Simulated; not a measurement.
# K6Sb2, PBE: a self-consistent calculation at fixed positions

Program: an electronic-structure code (development build), plane waves with its own PAW datasets. The cell is strained, with displaced atoms. It was generated, and needn't be a real material.

## Input

Lengths are in Å, energies in eV and positions fractional. Keys for the starting density, mixing and convergence are left out.

```yaml
crystal:
  lattice:
    - [-4.323626, -0.042278, 4.25233]
    - [4.458229, 0.13811, 4.386932]
    - [0.180388, 8.52479, 0.095832]
  atoms:
    - { symbol: K, position: [0.983191, 0.967361, 0.523707] }
    - { symbol: K, position: [0.544401, 0.518355, 0.965356] }
    - { symbol: K, position: [0.040931, 0.456651, 0.702025] }
    - { symbol: K, position: [0.455988, 0.969424, 0.271652] }
    - { symbol: Sb, position: [0.012166, 0.005124, 0.021492] }
    - { symbol: Sb, position: [0.549414, 0.521149, 0.487981] }
    - { symbol: K, position: [0.062314, 0.438548, 0.264264] }
    - { symbol: K, position: [0.516483, 0.979888, 0.777005] }
kpoints:
  mp_grid: { grid: [3, 3, 2], shift: [0.5, 0.0, 0.0] }
magnetization:
  spin_polarized: false
scf:
  occupations: { method: fermi_dirac }
  lower_state_search: "off"
hamiltonian:
  pseudopotentials: { kind: paw }
  xc: pbe
basis:
  ecutwfc: 420
```

## Result

- Free energy: -22198.2387 eV per cell, -2774.7798 eV per atom (its zero depends on the PAW datasets)
- Energy extrapolated to zero smearing: -22198.2361 eV per cell
- Valence electrons: 84
- k-points at the start of the run: 10
- Spin: not polarised

Electrons near each atom are the smooth valence density's integral over a sphere (radii in Å: K 1.40, Sb 1.40). The spheres may overlap, only waves up to 11 Å⁻¹ are summed, and the values aren't ionic charges.

| Atom | Electrons |
|---|---|
| K 1 | 7.82 |
| K 2 | 7.81 |
| K 3 | 7.85 |
| K 4 | 7.85 |
| Sb 5 | 13.03 |
| Sb 6 | 13.07 |
| K 7 | 7.85 |
| K 8 | 7.84 |

Long-wave Fourier components of the smooth valence density, as its integral over the cell times exp(-iG·r), in electrons:

| h k l | d, Å | Re | Im |
|---|---|---|---|
| 0 0 1 | 8.518 | -3.01 | -0.41 |
| 0 1 0 | 6.249 | 0.62 | 1.27 |
| 1 0 0 | 6.063 | 0.34 | -0.12 |
| 0 1 1 | 5.150 | 13.5 | -3.12 |
| 1 0 -1 | 4.971 | 11.8 | -1.09 |
| 0 1 -1 | 4.934 | 14.5 | -0.74 |
| 1 0 1 | 4.908 | 4.02 | -3.78 |
| 1 -1 0 | 4.386 | 12.7 | 4.53 |
| 1 1 0 | 4.317 | 8.64 | -9.78 |
| 0 0 2 | 4.259 | 10.2 | 0.87 |
| 1 -1 -1 | 3.967 | 2.22 | 0.60 |
| 1 1 1 | 3.885 | -0.03 | -0.75 |
| 1 -1 1 | 3.836 | 1.25 | -0.49 |
| 1 1 -1 | 3.818 | 5.38 | 0.10 |

This state isn't known to be the ground state.
